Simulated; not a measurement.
# H2Cr, PBE0: a self-consistent calculation at fixed positions

Program: an electronic-structure code (development build), plane waves with its own PAW datasets. The cell is strained, with displaced atoms. It was generated, and needn't be a real material.

## Input

Lengths are in Å, energies in eV and positions fractional. Keys for the starting density, mixing and convergence are left out.

```yaml
crystal:
  lattice:
    - [-0.027915, 1.928785, 1.944477]
    - [1.924148, 0.000416, 1.916147]
    - [1.932754, 1.909061, -0.008191]
  atoms:
    - { symbol: H, position: [0.282732, 0.238464, 0.250789] }
    - { symbol: H, position: [0.776366, 0.7168, 0.734749] }
    - { symbol: Cr, position: [0.013065, 0.991318, 0.007884], spin: 3.0 }
kpoints:
  mp_grid: { grid: [8, 8, 8], shift: [0, 0, 0] }
magnetization:
  spin_polarized: true
scf:
  occupations: { method: fermi_dirac, width: 0.1078 }
hamiltonian:
  pseudopotentials: { kind: paw }
  xc: pbe0
basis:
  ecutwfc: 420
```

## Result

- Free energy: -3407.4400 eV per cell, -1135.8133 eV per atom (its zero depends on the PAW datasets)
- Energy extrapolated to zero smearing: -3407.4356 eV per cell
- Valence electrons: 16
- k-points at the start of the run: 260
- Spin: collinear
- Total spin moment of the cell: about 2.5 μB

Electrons near each atom are the smooth valence density's integral over a sphere (radii in Å: H 0.66, Cr 1.40). The spheres may overlap, only waves up to 11 Å⁻¹ are summed, and the values aren't ionic charges. The spin moments are the program's own, from other spheres that don't overlap.

| Atom | Electrons | Spin moment, μB |
|---|---|---|
| H 1 | 0.87 | -0.01 |
| H 2 | 0.88 | -0.02 |
| Cr 3 | 14.69 | 1.85 |

Long-wave Fourier components of the smooth valence density, as the integral over the cell of the density times exp(-iG·r), in electrons:

| h k l | d, Å | Re | Im |
|---|---|---|---|
| 1 0 0 | 2.260 | 7.47 | -0.61 |
| 0 0 1 | 2.229 | 7.34 | -0.37 |
| 1 1 1 | 2.217 | 7.49 | -0.57 |
| 0 1 0 | 2.216 | 7.28 | 0.39 |
| 0 1 1 | 1.942 | 5.56 | -0.14 |
| 1 1 0 | 1.934 | 5.51 | -0.14 |
| 1 0 1 | 1.919 | 5.45 | -0.71 |
| 1 0 -1 | 1.383 | 4.36 | -0.25 |
| 1 -1 0 | 1.372 | 4.24 | -0.68 |
| 2 1 1 | 1.369 | 4.23 | -0.69 |
| 1 1 2 | 1.358 | 4.19 | -0.45 |
| 1 2 1 | 1.358 | 4.20 | -0.01 |
| 0 1 -1 | 1.355 | 4.19 | 0.43 |
| 1 -1 -1 | 1.180 | 2.66 | -0.23 |

This state isn't known to be the ground state.
